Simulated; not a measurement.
# Cs3Cl9Mn3, a composed functional +U: a self-consistent calculation at fixed positions

Program: an electronic-structure code (development build), plane waves with its own PAW datasets. The cell is a slab in vacuum. It was generated, and needn't be a real material.

## Input

Lengths are in Å, energies in eV and positions fractional. Keys for the starting density, mixing and convergence are left out.

```yaml
crystal:
  lattice:
    - [12.755369, 0.0, 0.0]
    - [2.305076, 9.941735, 0.0]
    - [0.0, 0.0, 13.580158]
  atoms:
    - { symbol: Cs, position: [0.884639, 0.555535, 0.178405], spin: 0.0 }
    - { symbol: Cs, position: [0.556768, 0.275936, 0.118523], spin: 0.0 }
    - { symbol: Cl, position: [0.604518, 0.639718, 0.068226], spin: 0.0 }
    - { symbol: Cl, position: [0.348865, 0.586813, 0.202016], spin: 0.0 }
    - { symbol: Cl, position: [0.115337, 0.61508, 0.076934], spin: 0.0 }
    - { symbol: Cl, position: [0.855515, 0.157015, 0.264959], spin: 0.0 }
    - { symbol: Cl, position: [0.343458, 0.221207, 0.232987], spin: 0.0 }
    - { symbol: Cl, position: [0.092549, 0.278943, 0.124717], spin: 0.0 }
    - { symbol: Cs, position: [0.990046, 0.975735, 0.002605], spin: 0.0 }
    - { symbol: Mn, position: [0.29155, 0.125657, 0.046979], spin: 4.5 }
    - { symbol: Mn, position: [0.181762, 0.747811, 0.233972], spin: 4.5 }
    - { symbol: Mn, position: [0.24789, 0.41754, 0.14631], spin: 4.5 }
    - { symbol: Cl, position: [0.022192, 0.8595, 0.254268], spin: 0.0 }
    - { symbol: Cl, position: [0.707663, 0.97885, 0.161699], spin: 0.0 }
    - { symbol: Cl, position: [0.216069, 0.934508, 0.160238], spin: 0.0 }
kpoints:
  mp_grid: { grid: [2, 2, 1], shift: [0.5, 0.5, 0.0] }
magnetization:
  spin_polarized: true
scf:
  occupations: { method: fermi_dirac }
hamiltonian:
  pseudopotentials: { kind: paw }
  xc: { exchange: rpw86, correlation: none }
  hubbard:
    projectors: all-electron-ortho-atomic
    sites: [{ species: Mn, l: d, u_eff: 1.28 }]
basis:
  ecutwfc: 420
```

## Result

- Free energy: -38321.3728 eV per cell, -2554.7582 eV per atom (its zero depends on the PAW datasets)
- Energy extrapolated to zero smearing: -38321.3142 eV per cell
- Valence electrons: 135
- k-points at the start of the run: 2
- Spin: collinear
- Total spin moment of the cell: about 5.1 μB

Electrons near each atom are the smooth valence density's integral over a sphere (radii in Å: Cs 1.40, Cl 1.28, Mn 1.40). The spheres may overlap, only waves up to 11 Å⁻¹ are summed, and the values aren't ionic charges. The spin moments are the program's own, from other spheres that don't overlap.

| Atom | Electrons | Spin moment, μB |
|---|---|---|
| Cs 1 | 6.60 | 0.00 |
| Cs 2 | 6.62 | 0.00 |
| Cl 3 | 6.03 | -0.12 |
| Cl 4 | 6.19 | -0.03 |
| Cl 5 | 6.19 | 0.02 |
| Cl 6 | 5.97 | -0.41 |
| Cl 7 | 6.17 | 0.03 |
| Cl 8 | 6.13 | 0.03 |
| Cs 9 | 6.59 | 0.00 |
| Mn 10 | 13.47 | 4.92 |
| Mn 11 | 14.20 | 3.92 |
| Mn 12 | 13.77 | -4.29 |
| Cl 13 | 6.27 | 0.04 |
| Cl 14 | 6.01 | -0.34 |
| Cl 15 | 6.23 | 0.07 |

Long-wave Fourier components of the smooth valence density, as its integral over the cell times exp(-iG·r), in electrons:

| h k l | d, Å | Re | Im |
|---|---|---|---|
| 0 0 1 | 13.580 | 68.4 | -93.2 |
| 1 0 0 | 12.426 | 17.1 | -43.4 |
| 0 1 0 | 9.942 | 2.29 | -3.55 |
| 1 0 1 | 9.167 | -27.4 | -36.0 |
| 1 0 -1 | 9.167 | 33.6 | -11.2 |
| 1 1 0 | 8.792 | 5.03 | 21.2 |
| 0 1 1 | 8.022 | 2.56 | -4.32 |
| 0 1 -1 | 8.022 | -0.98 | -12.9 |
| 1 1 1 | 7.380 | 11.1 | -4.74 |
| 1 1 -1 | 7.380 | -31.7 | 12.2 |
| 1 -1 0 | 7.027 | 9.88 | -8.74 |
| 0 0 2 | 6.790 | -23.7 | -66.5 |
| 1 -1 1 | 6.241 | 12.5 | -3.14 |
| 1 -1 -1 | 6.241 | 16.8 | -8.92 |

A later search on this cell and these settings reached a lower state, so the state above isn't the ground state.
